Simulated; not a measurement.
# Rb2Tl2Ag2, a composed functional: a self-consistent calculation at fixed positions

Program: an electronic-structure code (development build), plane waves with its own PAW datasets. The cell is a known structure type with other elements put in, at an estimated volume. It was generated, and needn't be a real material.

## Input

Lengths are in Å, energies in eV and positions fractional. Keys for the starting density, mixing and convergence are left out.

```yaml
crystal:
  lattice:
    - [4.849281, 0.0, 0.0]
    - [-2.42464, 4.199605, 0.0]
    - [0.0, 0.0, 9.051844]
  atoms:
    - { symbol: Rb, position: [0.3333, 0.6667, 0.25] }
    - { symbol: Rb, position: [0.6666, 0.3333, 0.75] }
    - { symbol: Tl, position: [0.0, 0.0, 0.0] }
    - { symbol: Tl, position: [0.0, 0.0, 0.5] }
    - { symbol: Ag, position: [0.3333, 0.6667, 0.75] }
    - { symbol: Ag, position: [0.6666, 0.3333, 0.25] }
kpoints:
  mp_grid: { grid: [3, 3, 1], shift: [0, 0, 0] }
magnetization:
  spin_polarized: false
scf:
  occupations: { method: methfessel_paxton, width: 0.015 }
hamiltonian:
  pseudopotentials: { kind: paw }
  xc: { exchange: pbe, correlation: pbe, exx: { coeff: 0.408 } }
basis:
  ecutwfc: 420
```

## Result

The hybrid ran on the mesh above. Its free energy and density were then corrected to a 4×4×2 mesh, by adding the change that a PBE run showed between the two meshes.

- Free energy: -44618.5236 eV per cell, -7436.4206 eV per atom (its zero depends on the PAW datasets)
- Valence electrons: 82
- k-points at the start of the run: 4
- Spin: not polarised

Electrons near each atom are the smooth valence density's integral over a sphere (radii in Å: Rb 1.40, Tl 1.40, Ag 1.40). The spheres may overlap, only waves up to 11 Å⁻¹ are summed, and the values aren't ionic charges.

| Atom | Electrons |
|---|---|
| Rb 1 | 7.59 |
| Rb 2 | 7.59 |
| Tl 3 | 11.19 |
| Tl 4 | 11.19 |
| Ag 5 | 18.05 |
| Ag 6 | 18.05 |

Long-wave Fourier components of the smooth valence density, as its integral over the cell times exp(-iG·r), in electrons:

| h k l | d, Å | Re | Im |
|---|---|---|---|
| 0 0 2 | 4.526 | -24.3 | 0.00 |
| 0 1 0 | 4.200 | -2.85 | 0.00 |
| 1 -1 0 | 4.200 | -2.86 | -0.01 |
| 1 0 0 | 4.200 | -2.86 | -0.01 |
| 0 1 1 | 3.810 | -16.2 | 0.00 |
| 0 1 -1 | 3.810 | 16.2 | 0.00 |
| 1 -1 1 | 3.810 | -16.1 | -0.01 |
| 1 -1 -1 | 3.810 | 16.1 | 0.01 |
| 1 0 1 | 3.810 | 16.1 | 0.01 |
| 1 0 -1 | 3.810 | -16.1 | -0.01 |
| 0 1 2 | 3.079 | 31.3 | 0.00 |
| 0 1 -2 | 3.079 | 31.3 | 0.00 |
| 1 0 2 | 3.079 | 31.3 | 0.01 |
| 1 0 -2 | 3.079 | 31.3 | 0.01 |

This state isn't known to be the ground state.
